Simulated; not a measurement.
# N6Mg6B2, r2SCAN: a self-consistent calculation at fixed positions

Program: an electronic-structure code (development build), plane waves with its own PAW datasets. The cell is strained, with displaced atoms. It was generated, and needn't be a real material.

## Input

Lengths are in Å, energies in eV and positions fractional. Keys for the starting density, mixing and convergence are left out.

```yaml
crystal:
  lattice:
    - [1.767964, 3.063273, -0.004486]
    - [-1.767208, 3.062842, 0.019586]
    - [-0.108902, 0.03944, 15.785163]
  atoms:
    - { symbol: "N", position: [0.331186, 0.328265, 0.249203] }
    - { symbol: "N", position: [0.667077, 0.64821, 0.752807] }
    - { symbol: "N", position: [0.999489, 0.997361, 0.082688] }
    - { symbol: "N", position: [0.000509, 0.993866, 0.584104] }
    - { symbol: "N", position: [0.979967, 0.005765, 0.415978] }
    - { symbol: "N", position: [0.01005, 0.004942, 0.917064] }
    - { symbol: Mg, position: [0.338051, 0.32878, 0.121688] }
    - { symbol: Mg, position: [0.672658, 0.659456, 0.618707] }
    - { symbol: Mg, position: [0.352634, 0.317575, 0.375589] }
    - { symbol: Mg, position: [0.668681, 0.670766, 0.873402] }
    - { symbol: Mg, position: [0.009667, 0.999639, 0.250647] }
    - { symbol: Mg, position: [0.009453, 0.991145, 0.751411] }
    - { symbol: B, position: [0.015151, 0.979671, 0.000269] }
    - { symbol: B, position: [0.992661, 0.01836, 0.500561] }
kpoints:
  mp_grid: { grid: [6, 6, 2], shift: [0.5, 0.0, 0.0] }
magnetization:
  spin_polarized: false
scf:
  occupations: { method: methfessel_paxton, width: 0.0278 }
  lower_state_search: "off"
hamiltonian:
  pseudopotentials: { kind: paw }
  xc: r2scan
basis:
  ecutwfc: 500
```

## Result

- Free energy: -14194.5566 eV per cell, -1013.8969 eV per atom (its zero depends on the PAW datasets)
- Energy extrapolated to zero smearing: -14194.5566 eV per cell
- Valence electrons: 96
- k-points at the start of the run: 36
- Spin: not polarised

Electrons near each atom are the smooth valence density's integral over a sphere (radii in Å: N 1.02, Mg 1.40, B 1.15). The spheres may overlap, only waves up to 11 Å⁻¹ are summed, and the values aren't ionic charges.

| Atom | Electrons |
|---|---|
| N 1 | 5.02 |
| N 2 | 5.02 |
| N 3 | 5.26 |
| N 4 | 5.25 |
| N 5 | 5.21 |
| N 6 | 5.23 |
| Mg 7 | 9.50 |
| Mg 8 | 9.44 |
| Mg 9 | 9.56 |
| Mg 10 | 9.63 |
| Mg 11 | 9.59 |
| Mg 12 | 9.60 |
| B 13 | 4.63 |
| B 14 | 4.49 |

Long-wave Fourier components of the smooth valence density, as the integral over the cell of the density times exp(-iG·r), in electrons:

| h k l | d, Å | Re | Im |
|---|---|---|---|
| 0 0 1 | 15.784 | 0.00 | -0.02 |
| 0 0 2 | 7.892 | -12.7 | 0.40 |
| 0 0 3 | 5.261 | -0.84 | 0.07 |
| 0 0 4 | 3.946 | -11.8 | -2.75 |
| 0 0 5 | 3.157 | 1.48 | 0.16 |
| 1 1 0 | 3.063 | 13.5 | -0.39 |
| 1 0 0 | 3.062 | 12.8 | 0.06 |
| 0 1 0 | 3.061 | 13.8 | -0.42 |
| 0 1 1 | 3.014 | -24.0 | -0.74 |
| 1 0 -1 | 3.011 | 23.4 | -2.16 |
| 1 1 1 | 3.010 | 23.4 | 0.12 |
| 1 1 -1 | 3.004 | -23.7 | -0.52 |
| 1 0 1 | 3.001 | -22.5 | -0.48 |
| 0 1 -1 | 2.997 | 24.1 | 1.43 |

This state isn't known to be the ground state.
